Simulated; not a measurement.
# MgSnRh2, PBE: a self-consistent calculation at fixed positions

Program: an electronic-structure code (development build), plane waves with its own PAW datasets. The cell is a known structure type with other elements put in, then strained and with its atoms displaced. It was generated, and needn't be a real material.

## Input

Lengths are in Å, energies in eV and positions fractional. Keys for the starting density, mixing and convergence are left out.

```yaml
crystal:
  lattice:
    - [0.040887, 3.128834, 3.049446]
    - [3.096536, -0.047972, 3.138306]
    - [3.082737, 3.203895, -0.034173]
  atoms:
    - { symbol: Mg, position: [0.543613, 0.478182, 0.4858] }
    - { symbol: Sn, position: [0.999669, 0.003534, 0.985619] }
    - { symbol: Rh, position: [0.257224, 0.240905, 0.229571] }
    - { symbol: Rh, position: [0.752158, 0.758442, 0.738668] }
kpoints:
  mp_grid: { grid: [5, 5, 5], shift: [0.5, 0.5, 0.5] }
magnetization:
  spin_polarized: false
scf:
  occupations: { method: fermi_dirac }
  lower_state_search: "off"
hamiltonian:
  pseudopotentials: { kind: paw }
  xc: pbe
basis:
  ecutwfc: 420
```

## Result

- Free energy: -20756.0456 eV per cell, -5189.0114 eV per atom (its zero depends on the PAW datasets)
- Energy extrapolated to zero smearing: -20756.0205 eV per cell
- Valence electrons: 58
- k-points at the start of the run: 63
- Spin: not polarised

Electrons near each atom are the smooth valence density's integral over a sphere (radii in Å: Mg 1.40, Sn 1.40, Rh 1.40). The spheres may overlap, only waves up to 11 Å⁻¹ are summed, and the values aren't ionic charges.

| Atom | Electrons |
|---|---|
| Mg 1 | 9.41 |
| Sn 2 | 12.57 |
| Rh 3 | 16.41 |
| Rh 4 | 16.41 |

Long-wave Fourier components of the smooth valence density, as its integral over the cell times exp(-iG·r), in electrons:

| h k l | d, Å | Re | Im |
|---|---|---|---|
| 0 1 0 | 3.662 | 3.18 | -1.27 |
| 0 0 1 | 3.639 | 2.41 | 0.23 |
| 1 1 1 | 3.590 | -0.02 | 0.91 |
| 1 0 0 | 3.527 | 1.50 | 2.11 |
| 1 0 1 | 3.188 | -6.80 | -2.16 |
| 1 1 0 | 3.109 | -6.55 | -0.56 |
| 0 1 1 | 3.069 | -6.42 | -0.03 |
| 0 1 -1 | 2.271 | 28.1 | -1.95 |
| 1 1 2 | 2.221 | 27.2 | 3.85 |
| 1 2 1 | 2.204 | 27.1 | 1.96 |
| 1 -1 0 | 2.201 | 26.7 | -2.76 |
| 2 1 1 | 2.183 | 26.6 | -0.84 |
| 1 0 -1 | 2.165 | 26.2 | -4.57 |
| 1 0 2 | 1.934 | -1.21 | 1.37 |

This state isn't known to be the ground state.
